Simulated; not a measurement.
# Ga3Rh4Tm4, PBE: a self-consistent calculation at fixed positions

Program: an electronic-structure code (development build), plane waves with its own PAW datasets. The cell is a crystal's, with a point defect. It was generated, and needn't be a real material.

## Input

Lengths are in Å, energies in eV and positions fractional. Keys for the starting density, mixing and convergence are left out.

```yaml
crystal:
  lattice:
    - [6.969612, -0.008727, -0.007433]
    - [-0.005418, 4.309122, 0.014707]
    - [-0.008043, 0.025632, 7.54736]
  atoms:
    - { symbol: Ga, position: [0.798182, 0.232056, 0.596542] }
    - { symbol: Ga, position: [0.655501, 0.71153, 0.095528] }
    - { symbol: Ga, position: [0.141447, 0.734278, 0.443376] }
    - { symbol: Rh, position: [0.225467, 0.170545, 0.61237] }
    - { symbol: Rh, position: [0.258732, 0.745473, 0.110198] }
    - { symbol: Rh, position: [0.72989, 0.258343, 0.920147] }
    - { symbol: Rh, position: [0.771321, 0.717963, 0.398381] }
    - { symbol: Tm, position: [0.018584, 0.251779, 0.196855] }
    - { symbol: Tm, position: [0.500443, 0.735612, 0.704409] }
    - { symbol: Tm, position: [0.508779, 0.265621, 0.335569] }
    - { symbol: Tm, position: [0.010335, 0.73506, 0.827492] }
kpoints:
  mp_grid: { grid: [3, 4, 3], shift: [0.0, 0.5, 0.0] }
magnetization:
  spin_polarized: false
scf:
  occupations: { method: fermi_dirac }
  lower_state_search: "off"
hamiltonian:
  pseudopotentials: { kind: paw }
  xc: pbe
basis:
  ecutwfc: 420
```

## Result

- Free energy: -88612.2167 eV per cell, -8055.6561 eV per atom (its zero depends on the PAW datasets)
- Energy extrapolated to zero smearing: -88611.4215 eV per cell
- Valence electrons: 199
- k-points at the start of the run: 18
- Spin: not polarised

Electrons near each atom are the smooth valence density's integral over a sphere (radii in Å: Ga 1.40, Rh 1.40, Tm 1.40). The spheres may overlap, only waves up to 11 Å⁻¹ are summed, and the values aren't ionic charges.

| Atom | Electrons |
|---|---|
| Ga 1 | 12.18 |
| Ga 2 | 12.28 |
| Ga 3 | 12.25 |
| Rh 4 | 16.28 |
| Rh 5 | 16.20 |
| Rh 6 | 16.31 |
| Rh 7 | 16.43 |
| Tm 8 | 20.94 |
| Tm 9 | 20.93 |
| Tm 10 | 20.96 |
| Tm 11 | 20.96 |

Long-wave Fourier components of the smooth valence density, as its integral over the cell times exp(-iG·r), in electrons:

| h k l | d, Å | Re | Im |
|---|---|---|---|
| 0 0 1 | 7.547 | -9.98 | -4.98 |
| 1 0 0 | 6.970 | 5.91 | 9.39 |
| 1 0 -1 | 5.126 | 13.6 | 6.16 |
| 1 0 1 | 5.115 | 8.84 | 5.76 |
| 0 1 0 | 4.309 | -5.21 | 11.7 |
| 0 0 2 | 3.774 | -17.4 | -4.80 |
| 0 1 1 | 3.753 | -25.7 | 17.0 |
| 0 1 -1 | 3.731 | 15.7 | 4.07 |
| 1 -1 0 | 3.669 | -7.86 | -7.57 |
| 1 1 0 | 3.661 | 14.2 | -10.1 |
| 2 0 0 | 3.485 | 7.00 | -23.4 |
| 1 0 -2 | 3.321 | 26.8 | 4.34 |
| 1 0 2 | 3.316 | -20.9 | 10.8 |
| 1 -1 -1 | 3.309 | -15.1 | 18.9 |

This state isn't known to be the ground state.
